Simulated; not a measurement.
# Ir2LiO5Ag3, RPBE: a self-consistent calculation at fixed positions

Program: an electronic-structure code (development build), plane waves with its own PAW datasets. The cell is a crystal's, with a point defect. It was generated, and needn't be a real material.

## Input

Lengths are in Å, energies in eV and positions fractional. Keys for the starting density, mixing and convergence are left out.

```yaml
crystal:
  lattice:
    - [2.792717, 4.549494, -0.007324]
    - [2.67415, -4.480989, 0.017553]
    - [1.848797, 0.040309, -6.236421]
  atoms:
    - { symbol: Ir, position: [0.349996, 0.700649, 0.983893] }
    - { symbol: Ir, position: [0.661273, 0.358181, 0.987335] }
    - { symbol: Li, position: [0.004963, 0.003596, 0.014571] }
    - { symbol: O, position: [0.415686, 0.41509, 0.808455] }
    - { symbol: O, position: [0.749, 0.045621, 0.851712] }
    - { symbol: O, position: [0.948854, 0.296469, 0.135237] }
    - { symbol: O, position: [0.305678, 0.973619, 0.165024] }
    - { symbol: O, position: [0.060508, 0.750215, 0.823803] }
    - { symbol: Ag, position: [0.801808, 0.165551, 0.494841] }
    - { symbol: Ag, position: [0.17606, 0.835299, 0.511461] }
    - { symbol: Ag, position: [0.511609, 0.513359, 0.502534] }
kpoints:
  mp_grid: { grid: [4, 4, 3], shift: [0.0, 0.0, 0.0] }
magnetization:
  spin_polarized: false
scf:
  occupations: { method: tetrahedron }
  lower_state_search: "off"
hamiltonian:
  pseudopotentials: { kind: paw }
  xc: rpbe
basis:
  ecutwfc: 420
```

## Result

- Free energy: -49736.0659 eV per cell, -4521.4605 eV per atom (its zero depends on the PAW datasets)
- Valence electrons: 124
- k-points at the start of the run: 26
- Spin: not polarised

Electrons near each atom are the smooth valence density's integral over a sphere (radii in Å: Ir 1.40, Li 1.40, O 0.95, Ag 1.40). The spheres may overlap, only waves up to 11 Å⁻¹ are summed, and the values aren't ionic charges.

| Atom | Electrons |
|---|---|
| Ir 1 | 16.04 |
| Ir 2 | 16.08 |
| Li 3 | 3.62 |
| O 4 | 5.73 |
| O 5 | 5.62 |
| O 6 | 5.63 |
| O 7 | 5.66 |
| O 8 | 5.66 |
| Ag 9 | 17.94 |
| Ag 10 | 18.18 |
| Ag 11 | 18.16 |

Long-wave Fourier components of the smooth valence density, as its integral over the cell times exp(-iG·r), in electrons:

| h k l | d, Å | Re | Im |
|---|---|---|---|
| 0 0 1 | 6.240 | -4.74 | 9.04 |
| 1 0 0 | 4.580 | -12.5 | -0.17 |
| 1 -1 0 | 4.514 | -16.5 | -3.09 |
| 0 1 0 | 4.489 | -5.39 | 0.33 |
| 1 0 1 | 4.229 | -6.77 | -5.05 |
| 0 1 1 | 4.144 | -12.6 | -5.88 |
| 1 -1 1 | 3.667 | -7.80 | 5.46 |
| 1 -1 -1 | 3.648 | -9.37 | -4.14 |
| 1 0 -1 | 3.318 | -2.97 | 1.56 |
| 0 1 -1 | 3.291 | -0.34 | 2.54 |
| 0 0 2 | 3.120 | 50.5 | 4.33 |
| 1 0 2 | 2.942 | -16.8 | 0.75 |
| 0 1 2 | 2.908 | -9.80 | -0.78 |
| 1 1 1 | 2.705 | -29.6 | 3.53 |

This state isn't known to be the ground state.
